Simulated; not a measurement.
# Co10Y2, PBE: a self-consistent calculation at fixed positions

Program: an electronic-structure code (development build), plane waves with its own PAW datasets. The cell is a slab in vacuum. It was generated, and needn't be a real material.

## Input

Lengths are in Å, energies in eV and positions fractional. Keys for the starting density, mixing and convergence are left out.

```yaml
crystal:
  lattice:
    - [4.864457, 0.0, 0.0]
    - [0.25681, 4.090935, 0.0]
    - [0.0, 0.0, 19.997391]
  atoms:
    - { symbol: Co, position: [0.561467, 0.984627, 0.036834] }
    - { symbol: Co, position: [0.146052, 0.999087, 0.248602] }
    - { symbol: Co, position: [0.093469, 0.990185, 0.100993] }
    - { symbol: Co, position: [0.621904, 0.983038, 0.324942] }
    - { symbol: Co, position: [0.858972, 0.442802, 0.079561] }
    - { symbol: Co, position: [0.377757, 0.489357, 0.279858] }
    - { symbol: Co, position: [0.364011, 0.517648, 0.06811] }
    - { symbol: Co, position: [0.906835, 0.459006, 0.290806] }
    - { symbol: Co, position: [0.14084, 0.438537, 0.16173] }
    - { symbol: Co, position: [0.695797, 0.516554, 0.39074] }
    - { symbol: "Y", position: [0.556744, 0.979204, 0.17816] }
    - { symbol: "Y", position: [0.166371, 0.960969, 0.394386] }
kpoints:
  mp_grid: { grid: [4, 5, 1], shift: [0.0, 0.5, 0.0] }
magnetization:
  spin_polarized: false
scf:
  occupations: { method: fermi_dirac }
  lower_state_search: "off"
hamiltonian:
  pseudopotentials: { kind: paw }
  xc: pbe
basis:
  ecutwfc: 420
```

## Result

- Free energy: -58951.5218 eV per cell, -4912.6268 eV per atom (its zero depends on the PAW datasets)
- Energy extrapolated to zero smearing: -58950.9793 eV per cell
- Valence electrons: 192
- k-points at the start of the run: 11
- Spin: not polarised

Electrons near each atom are the smooth valence density's integral over a sphere (radii in Å: Co 1.39, Y 1.40). The spheres may overlap, only waves up to 11 Å⁻¹ are summed, and the values aren't ionic charges.

| Atom | Electrons |
|---|---|
| Co 1 | 16.42 |
| Co 2 | 16.85 |
| Co 3 | 16.97 |
| Co 4 | 16.78 |
| Co 5 | 16.94 |
| Co 6 | 16.82 |
| Co 7 | 16.89 |
| Co 8 | 16.80 |
| Co 9 | 17.13 |
| Co 10 | 16.52 |
| Y 11 | 9.07 |
| Y 12 | 8.85 |

Long-wave Fourier components of the smooth valence density, as its integral over the cell times exp(-iG·r), in electrons:

| h k l | d, Å | Re | Im |
|---|---|---|---|
| 0 0 1 | 19.997 | 37.3 | -135 |
| 0 0 2 | 9.999 | -24.6 | -18.9 |
| 0 0 3 | 6.666 | 34.0 | -34.8 |
| 0 0 4 | 4.999 | -14.7 | -57.0 |
| 1 0 0 | 4.855 | -0.75 | -7.49 |
| 1 0 1 | 4.718 | -7.78 | -23.1 |
| 1 0 -1 | 4.718 | 12.6 | -10.7 |
| 1 0 2 | 4.367 | -41.2 | -2.40 |
| 1 0 -2 | 4.367 | 15.0 | 30.8 |
| 0 1 0 | 4.091 | -12.4 | -5.48 |
| 0 1 1 | 4.008 | -3.40 | 5.30 |
| 0 1 -1 | 4.008 | 7.98 | -16.1 |
| 0 0 5 | 3.999 | -31.1 | -26.3 |
| 1 0 3 | 3.924 | -12.6 | 29.8 |

This state isn't known to be the ground state.
